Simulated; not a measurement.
# HgAg2Cl6, r2SCAN0: a self-consistent calculation at fixed positions

Program: an electronic-structure code (development build), plane waves with its own PAW datasets. The cell is a known structure type with other elements put in, at an estimated volume. It was generated, and needn't be a real material.

## Input

Lengths are in Å, energies in eV and positions fractional. Keys for the starting density, mixing and convergence are left out.

```yaml
crystal:
  lattice:
    - [6.752541, 0.0, 0.0]
    - [-3.376271, 5.847878, 0.0]
    - [-3.376271, 1.949293, 5.729074]
  atoms:
    - { symbol: Hg, position: [0.5, 0.5, 0.5001] }
    - { symbol: Ag, position: [0.7657, 0.2343, 0.297] }
    - { symbol: Ag, position: [0.2343, 0.7657, 0.703] }
    - { symbol: Cl, position: [0.37217, 0.26833, 0.25641] }
    - { symbol: Cl, position: [0.73167, 0.84743, 0.25641] }
    - { symbol: Cl, position: [0.15257, 0.62783, 0.25641] }
    - { symbol: Cl, position: [0.62783, 0.73167, 0.74359] }
    - { symbol: Cl, position: [0.26833, 0.15257, 0.74359] }
    - { symbol: Cl, position: [0.84743, 0.37217, 0.74359] }
kpoints:
  mp_grid: { grid: [2, 2, 2], shift: [0, 0, 0] }
magnetization:
  spin_polarized: false
scf:
  occupations: { method: gaussian, width: 0.0433 }
hamiltonian:
  pseudopotentials: { kind: paw }
  xc: r2scan0
basis:
  ecutwfc: 500
```

## Result

The hybrid ran on the mesh above. Its free energy and density were then corrected to a 3×3×3 mesh, by adding the change that an r2SCAN run showed between the two meshes.

- Free energy: -35534.3084 eV per cell, -3948.2565 eV per atom (its zero depends on the PAW datasets)
- Valence electrons: 100
- k-points at the start of the run: 8
- Spin: not polarised

Electrons near each atom are the smooth valence density's integral over a sphere (radii in Å: Hg 1.40, Ag 1.40, Cl 1.28). The spheres may overlap, only waves up to 11 Å⁻¹ are summed, and the values aren't ionic charges.

| Atom | Electrons |
|---|---|
| Hg 1 | 18.78 |
| Ag 2 | 17.80 |
| Ag 3 | 17.80 |
| Cl 4 | 6.18 |
| Cl 5 | 6.18 |
| Cl 6 | 6.18 |
| Cl 7 | 6.18 |
| Cl 8 | 6.18 |
| Cl 9 | 6.18 |

Long-wave Fourier components of the smooth valence density, as its integral over the cell times exp(-iG·r), in electrons:

| h k l | d, Å | Re | Im |
|---|---|---|---|
| 0 0 1 | 5.729 | -28.2 | 0.01 |
| 0 1 0 | 5.536 | -16.4 | 0.00 |
| 1 -1 -1 | 5.536 | -16.4 | -0.01 |
| 1 0 0 | 5.536 | -16.4 | 0.00 |
| 0 1 1 | 4.835 | -9.16 | -0.01 |
| 1 -1 0 | 4.835 | -9.16 | 0.00 |
| 1 0 -1 | 4.835 | -9.16 | 0.01 |
| 0 1 -1 | 3.463 | 34.8 | 0.01 |
| 1 -1 -2 | 3.463 | 34.8 | 0.02 |
| 1 0 1 | 3.463 | 34.8 | -0.01 |
| 1 -2 -1 | 3.376 | 30.1 | 0.01 |
| 1 1 0 | 3.376 | 30.1 | 0.00 |
| 2 -1 -1 | 3.376 | 30.1 | 0.01 |
| 0 1 2 | 2.963 | 0.96 | 0.02 |

This state isn't known to be the ground state.
